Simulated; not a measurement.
# Ho4In2Ge4, a composed functional: a self-consistent calculation at fixed positions

Program: an electronic-structure code (development build), plane waves with its own PAW datasets. The cell is strained, with displaced atoms. It was generated, and needn't be a real material.

## Input

Lengths are in Å, energies in eV and positions fractional. Keys for the starting density, mixing and convergence are left out.

```yaml
crystal:
  lattice:
    - [7.212557, 0.062672, 0.024234]
    - [0.062672, 7.322392, 0.081009]
    - [0.013894, 0.046444, 4.213967]
  atoms:
    - { symbol: Ho, position: [0.16852, 0.684064, 0.464078] }
    - { symbol: Ho, position: [0.318648, 0.160594, 0.547936] }
    - { symbol: Ho, position: [0.832635, 0.318303, 0.503143] }
    - { symbol: Ho, position: [0.687542, 0.801679, 0.458999] }
    - { symbol: In, position: [0.002536, 0.000406, 0.994343] }
    - { symbol: In, position: [0.491588, 0.494211, 0.966459] }
    - { symbol: Ge, position: [0.375591, 0.880491, 0.051225] }
    - { symbol: Ge, position: [0.11183, 0.367569, 0.995914] }
    - { symbol: Ge, position: [0.601631, 0.156112, 0.017772] }
    - { symbol: Ge, position: [0.892984, 0.618166, 0.021643] }
kpoints:
  mp_grid: { grid: [3, 3, 4], shift: [0.0, 0.0, 0.5] }
magnetization:
  spin_polarized: false
scf:
  occupations: { method: fermi_dirac }
  lower_state_search: standard
hamiltonian:
  pseudopotentials: { kind: paw }
  xc: { exchange: r2scan, correlation: pbesol }
basis:
  ecutwfc: 500
```

## Result

- Free energy: -73838.2225 eV per cell, -7383.8223 eV per atom (its zero depends on the PAW datasets)
- Energy extrapolated to zero smearing: -73837.4748 eV per cell
- Valence electrons: 166
- k-points at the start of the run: 18
- Spin: not polarised

Electrons near each atom are the smooth valence density's integral over a sphere (radii in Å: Ho 1.40, In 1.40, Ge 1.40). The spheres may overlap, only waves up to 11 Å⁻¹ are summed, and the values aren't ionic charges.

| Atom | Electrons |
|---|---|
| Ho 1 | 18.99 |
| Ho 2 | 18.95 |
| Ho 3 | 18.94 |
| Ho 4 | 18.92 |
| In 5 | 11.47 |
| In 6 | 11.51 |
| Ge 7 | 13.21 |
| Ge 8 | 13.24 |
| Ge 9 | 13.19 |
| Ge 10 | 13.31 |

Long-wave Fourier components of the smooth valence density, as its integral over the cell times exp(-iG·r), in electrons:

| h k l | d, Å | Re | Im |
|---|---|---|---|
| 0 1 0 | 7.320 | -0.96 | -1.18 |
| 1 0 0 | 7.212 | 3.99 | -2.29 |
| 1 1 0 | 5.182 | -17.2 | -3.70 |
| 1 -1 0 | 5.094 | -17.0 | -7.62 |
| 0 0 1 | 4.213 | 0.14 | -6.47 |
| 0 1 1 | 3.687 | 12.0 | -5.80 |
| 0 2 0 | 3.660 | -24.9 | -2.91 |
| 1 0 1 | 3.648 | 1.82 | -3.40 |
| 1 0 -1 | 3.628 | -6.16 | -1.36 |
| 0 1 -1 | 3.617 | -15.2 | -3.00 |
| 2 0 0 | 3.606 | -11.2 | 1.95 |
| 1 1 1 | 3.302 | 7.66 | 4.48 |
| 1 2 0 | 3.287 | -12.2 | -5.02 |
| 1 -1 -1 | 3.264 | 1.66 | -10.1 |

This state isn't known to be the ground state.
